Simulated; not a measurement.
# PbSe, a composed functional: a self-consistent calculation at fixed positions

Program: an electronic-structure code (development build), plane waves with its own PAW datasets. The cell matches entry 9011360 of the Crystallography Open Database, at 1.037 times its volume per atom.

## Input

Lengths are in Å, energies in eV and positions fractional. Keys for the starting density, mixing and convergence are left out.

```yaml
crystal:
  lattice:
    - [0.0, 3.09803063, 3.09803063]
    - [3.09803063, 0.0, 3.09803063]
    - [3.09803063, 3.09803063, 0.0]
  atoms:
    - { symbol: Pb, position: [0.0, 0.0, 0.0] }
    - { symbol: Se, position: [0.5, 0.5, 0.5] }
kpoints:
  mp_grid: { grid: [5, 5, 5], shift: [0.0, 0.0, 0.0] }
magnetization:
  spin_polarized: false
scf:
  occupations: { method: gaussian, width: 0.0105 }
  lower_state_search: "off"
hamiltonian:
  pseudopotentials: { kind: paw }
  xc: { exchange: { slater: 0.43, rpw86: 0.57 }, correlation: lda }
basis:
  ecutwfc: 420
```

## Result

- Free energy: -17353.1914 eV per cell, -8676.5957 eV per atom (its zero depends on the PAW datasets)
- Energy extrapolated to zero smearing: -17353.1914 eV per cell
- Valence electrons: 30
- k-points at the start of the run: 10
- Spin: not polarised

Electrons near each atom are the smooth valence density's integral over a sphere (radii in Å: Pb 1.40, Se 1.40). The spheres may overlap, only waves up to 11 Å⁻¹ are summed, and the values aren't ionic charges.

| Atom | Electrons |
|---|---|
| Pb 1 | 11.88 |
| Se 2 | 15.00 |

Long-wave Fourier components of the smooth valence density, as its integral over the cell times exp(-iG·r), in electrons:

| h k l | d, Å | Re | Im |
|---|---|---|---|
| 1 1 1 | 3.577 | -3.39 | 0.00 |
| 0 0 1 | 3.577 | -3.39 | 0.00 |
| 0 1 0 | 3.577 | -3.39 | 0.00 |
| 1 0 0 | 3.577 | -3.39 | 0.00 |
| 0 1 1 | 3.098 | 18.9 | 0.00 |
| 1 0 1 | 3.098 | 18.9 | 0.00 |
| 1 1 0 | 3.098 | 18.9 | 0.00 |
| 1 2 1 | 2.191 | 13.5 | 0.00 |
| 2 1 1 | 2.191 | 13.5 | 0.00 |
| 0 1 -1 | 2.191 | 13.5 | 0.00 |
| 1 0 -1 | 2.191 | 13.5 | 0.00 |
| 1 1 2 | 2.191 | 13.5 | 0.00 |
| 1 -1 0 | 2.191 | 13.5 | 0.00 |
| 0 2 1 | 1.868 | -3.45 | 0.00 |

This state isn't known to be the ground state.
